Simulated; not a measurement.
# SbMn3, PBE: a self-consistent calculation at fixed positions

Program: an electronic-structure code (development build), plane waves with its own PAW datasets. The cell is a crystal's, with a point defect. It was generated, and needn't be a real material.

## Input

Lengths are in Å, energies in eV and positions fractional. Keys for the starting density, mixing and convergence are left out.

```yaml
crystal:
  lattice:
    - [3.925762, 0.032954, 0.028777]
    - [0.032954, 3.926573, -0.002305]
    - [0.028777, -0.002305, 3.976805]
  atoms:
    - { symbol: Sb, position: [0.029706, 0.478655, 0.507693] }
    - { symbol: Mn, position: [0.529114, 0.94365, 0.567487] }
    - { symbol: Mn, position: [0.490029, 0.548996, 0.994371] }
    - { symbol: Mn, position: [0.969235, 0.079693, 0.948386] }
kpoints:
  mp_grid: { grid: [5, 5, 5], shift: [0.5, 0.5, 0.0] }
magnetization:
  spin_polarized: false
scf:
  occupations: { method: fermi_dirac }
  lower_state_search: "off"
hamiltonian:
  pseudopotentials: { kind: paw }
  xc: pbe
basis:
  ecutwfc: 420
```

## Result

- Free energy: -18178.6147 eV per cell, -4544.6537 eV per atom (its zero depends on the PAW datasets)
- Energy extrapolated to zero smearing: -18178.4876 eV per cell
- Valence electrons: 60
- k-points at the start of the run: 63
- Spin: not polarised

Electrons near each atom are the smooth valence density's integral over a sphere (radii in Å: Sb 1.40, Mn 1.40). The spheres may overlap, only waves up to 11 Å⁻¹ are summed, and the values aren't ionic charges.

| Atom | Electrons |
|---|---|
| Sb 1 | 13.39 |
| Mn 2 | 14.68 |
| Mn 3 | 14.59 |
| Mn 4 | 14.70 |

Long-wave Fourier components of the smooth valence density, as its integral over the cell times exp(-iG·r), in electrons:

| h k l | d, Å | Re | Im |
|---|---|---|---|
| 0 0 1 | 3.977 | 1.74 | 9.79 |
| 0 1 0 | 3.926 | -0.27 | 0.59 |
| 1 0 0 | 3.925 | -1.46 | 1.75 |
| 1 0 1 | 2.814 | -1.29 | 0.23 |
| 1 1 0 | 2.799 | 0.95 | -6.76 |
| 0 1 -1 | 2.796 | -1.50 | -9.53 |
| 0 1 1 | 2.792 | -1.33 | 2.32 |
| 1 0 -1 | 2.773 | 1.28 | 1.93 |
| 1 -1 0 | 2.753 | 0.43 | 17.6 |
| 1 1 1 | 2.299 | 31.9 | -4.42 |
| 1 1 -1 | 2.279 | 28.6 | -2.63 |
| 1 -1 1 | 2.275 | 23.2 | 1.16 |
| 1 -1 -1 | 2.252 | 30.4 | 2.99 |
| 0 0 2 | 1.988 | 23.8 | -1.12 |

This state isn't known to be the ground state.
